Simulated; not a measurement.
# Mn6Ge6Zr, r2SCAN: a self-consistent calculation at fixed positions

Program: an electronic-structure code (development build), plane waves with its own PAW datasets. The cell is a slab in vacuum. It was generated, and needn't be a real material.

## Input

Lengths are in Å, energies in eV and positions fractional. Keys for the starting density, mixing and convergence are left out.

```yaml
crystal:
  lattice:
    - [5.109672, 0.0, 0.0]
    - [-0.098895, 8.054155, 0.0]
    - [0.0, 0.0, 20.3164955]
  atoms:
    - { symbol: Mn, position: [0.624521, 0.221506, 0.47375163] }
    - { symbol: Mn, position: [0.177892, 0.24445, 0.45755876] }
    - { symbol: Mn, position: [0.909625, 0.258172, 0.57369346] }
    - { symbol: Mn, position: [0.951352, 0.728589, 0.56411701] }
    - { symbol: Mn, position: [0.133855, 0.751952, 0.45782516] }
    - { symbol: Mn, position: [0.657005, 0.731674, 0.46913913] }
    - { symbol: Ge, position: [0.409617, 0.447012, 0.41837924] }
    - { symbol: Ge, position: [0.91426, 0.498742, 0.49803268] }
    - { symbol: Zr, position: [0.390428, 0.495986, 0.56891546] }
    - { symbol: Ge, position: [0.378923, 0.153322, 0.58162076] }
    - { symbol: Ge, position: [0.390755, 0.820938, 0.5743944] }
    - { symbol: Ge, position: [0.448375, 0.022983, 0.42524491] }
    - { symbol: Ge, position: [0.878112, 0.983643, 0.49428598] }
kpoints:
  mp_grid: { grid: [4, 3, 1], shift: [0.0, 0.0, 0.0] }
magnetization:
  spin_polarized: false
scf:
  occupations: { method: gaussian, width: 0.0421 }
  lower_state_search: "off"
hamiltonian:
  pseudopotentials: { kind: paw }
  xc: r2scan
efield:
  axis: 3
  dipole_correction: true
basis:
  ecutwfc: 500
```

## Result

- Free energy: -53422.5542 eV per cell, -4109.4272 eV per atom (its zero depends on the PAW datasets)
- Energy extrapolated to zero smearing: -53422.5425 eV per cell
- Valence electrons: 186
- k-points at the start of the run: 7
- Spin: not polarised

Electrons near each atom are the smooth valence density's integral over a sphere (radii in Å: Mn 1.40, Ge 1.40, Zr 1.40). The spheres may overlap, only waves up to 11 Å⁻¹ are summed, and the values aren't ionic charges.

| Atom | Electrons |
|---|---|
| Mn 1 | 15.22 |
| Mn 2 | 14.87 |
| Mn 3 | 14.34 |
| Mn 4 | 14.71 |
| Mn 5 | 14.56 |
| Mn 6 | 14.73 |
| Ge 7 | 13.07 |
| Ge 8 | 13.37 |
| Zr 9 | 9.90 |
| Ge 10 | 12.89 |
| Ge 11 | 13.02 |
| Ge 12 | 13.25 |
| Ge 13 | 13.24 |

Long-wave Fourier components of the smooth valence density, as the integral over the cell of the density times exp(-iG·r), in electrons:

| h k l | d, Å | Re | Im |
|---|---|---|---|
| 0 0 1 | 20.317 | -172 | 3.56 |
| 0 0 2 | 10.158 | 135 | -4.28 |
| 0 1 0 | 8.054 | 1.97 | -4.12 |
| 0 1 1 | 7.487 | -3.45 | 3.29 |
| 0 1 -1 | 7.487 | -0.18 | 2.51 |
| 0 0 3 | 6.772 | -83.9 | 0.55 |
| 0 1 2 | 6.311 | 4.52 | 0.06 |
| 0 1 -2 | 6.311 | -1.86 | 0.39 |
| 0 1 3 | 5.183 | -5.00 | -4.99 |
| 0 1 -3 | 5.183 | 4.00 | -2.96 |
| 1 0 0 | 5.109 | -6.20 | -7.87 |
| 0 0 4 | 5.079 | 32.6 | 7.50 |
| 1 0 1 | 4.955 | 2.02 | 11.9 |
| 1 0 -1 | 4.955 | 4.43 | -2.37 |

This state isn't known to be the ground state. Spin polarisation was switched off, and a magnetic state may lie much lower.
